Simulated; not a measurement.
# Mn2S4Rb4, a composed functional: a self-consistent calculation at fixed positions

Program: an electronic-structure code (development build), plane waves with its own PAW datasets. The cell is a known structure type with other elements put in, then strained and with its atoms displaced. It was generated, and needn't be a real material.

## Input

Lengths are in Å, energies in eV and positions fractional. Keys for the starting density, mixing and convergence are left out.

```yaml
crystal:
  lattice:
    - [-0.209735, 0.089425, 6.076139]
    - [7.061749, -0.056904, -0.248157]
    - [3.584075, 6.887643, -3.066079]
  atoms:
    - { symbol: Mn, position: [0.247111, 0.01841, 0.978818] }
    - { symbol: Mn, position: [0.756998, 0.02483, 0.987124] }
    - { symbol: S, position: [0.932419, 0.285007, 0.812633] }
    - { symbol: S, position: [0.160448, 0.690613, 0.191681] }
    - { symbol: S, position: [0.608076, 0.065, 0.214563] }
    - { symbol: S, position: [0.394282, 0.933205, 0.78945] }
    - { symbol: Rb, position: [0.134872, 0.169532, 0.318388] }
    - { symbol: Rb, position: [0.86652, 0.802218, 0.716117] }
    - { symbol: Rb, position: [0.301196, 0.498761, 0.676248] }
    - { symbol: Rb, position: [0.646019, 0.458169, 0.309659] }
kpoints:
  mp_grid: { grid: [3, 3, 3], shift: [0.5, 0.0, 0.0] }
magnetization:
  spin_polarized: false
scf:
  occupations: { method: fermi_dirac, width: 0.0557 }
  lower_state_search: "off"
hamiltonian:
  pseudopotentials: { kind: paw }
  xc:
    exchange: { pbe: { weight: 1.0, kappa: 0.612, mu: 0.1444 } }
    correlation: lda
basis:
  ecutwfc: 420
```

## Result

- Free energy: -24463.6448 eV per cell, -2446.3645 eV per atom (its zero depends on the PAW datasets)
- Energy extrapolated to zero smearing: -24463.5778 eV per cell
- Valence electrons: 90
- k-points at the start of the run: 14
- Spin: not polarised

Electrons near each atom are the smooth valence density's integral over a sphere (radii in Å: Mn 1.40, S 1.32, Rb 1.40). The spheres may overlap, only waves up to 11 Å⁻¹ are summed, and the values aren't ionic charges.

| Atom | Electrons |
|---|---|
| Mn 1 | 14.44 |
| Mn 2 | 14.27 |
| S 3 | 5.41 |
| S 4 | 5.26 |
| S 5 | 5.29 |
| S 6 | 5.32 |
| Rb 7 | 7.48 |
| Rb 8 | 7.48 |
| Rb 9 | 7.49 |
| Rb 10 | 7.47 |

Long-wave Fourier components of the smooth valence density, as its integral over the cell times exp(-iG·r), in electrons:

| h k l | d, Å | Re | Im |
|---|---|---|---|
| 0 0 1 | 6.958 | 23.3 | 3.01 |
| 0 1 0 | 6.324 | 25.0 | -5.23 |
| 0 1 1 | 6.253 | 23.1 | 0.78 |
| 1 0 0 | 5.616 | 3.03 | -3.23 |
| 1 0 -1 | 5.503 | -0.73 | -2.71 |
| 1 -1 -1 | 4.763 | -1.69 | -0.87 |
| 1 1 0 | 4.447 | 2.37 | 0.83 |
| 1 -1 0 | 3.989 | 0.93 | 1.65 |
| 0 1 -1 | 3.900 | 33.5 | -4.32 |
| 1 -1 -2 | 3.874 | -4.57 | -2.53 |
| 0 1 2 | 3.850 | 32.7 | 3.86 |
| 1 1 1 | 3.767 | -3.00 | -5.13 |
| 1 0 1 | 3.735 | 2.87 | 4.07 |
| 1 1 -1 | 3.728 | 4.01 | 4.27 |

This state isn't known to be the ground state.
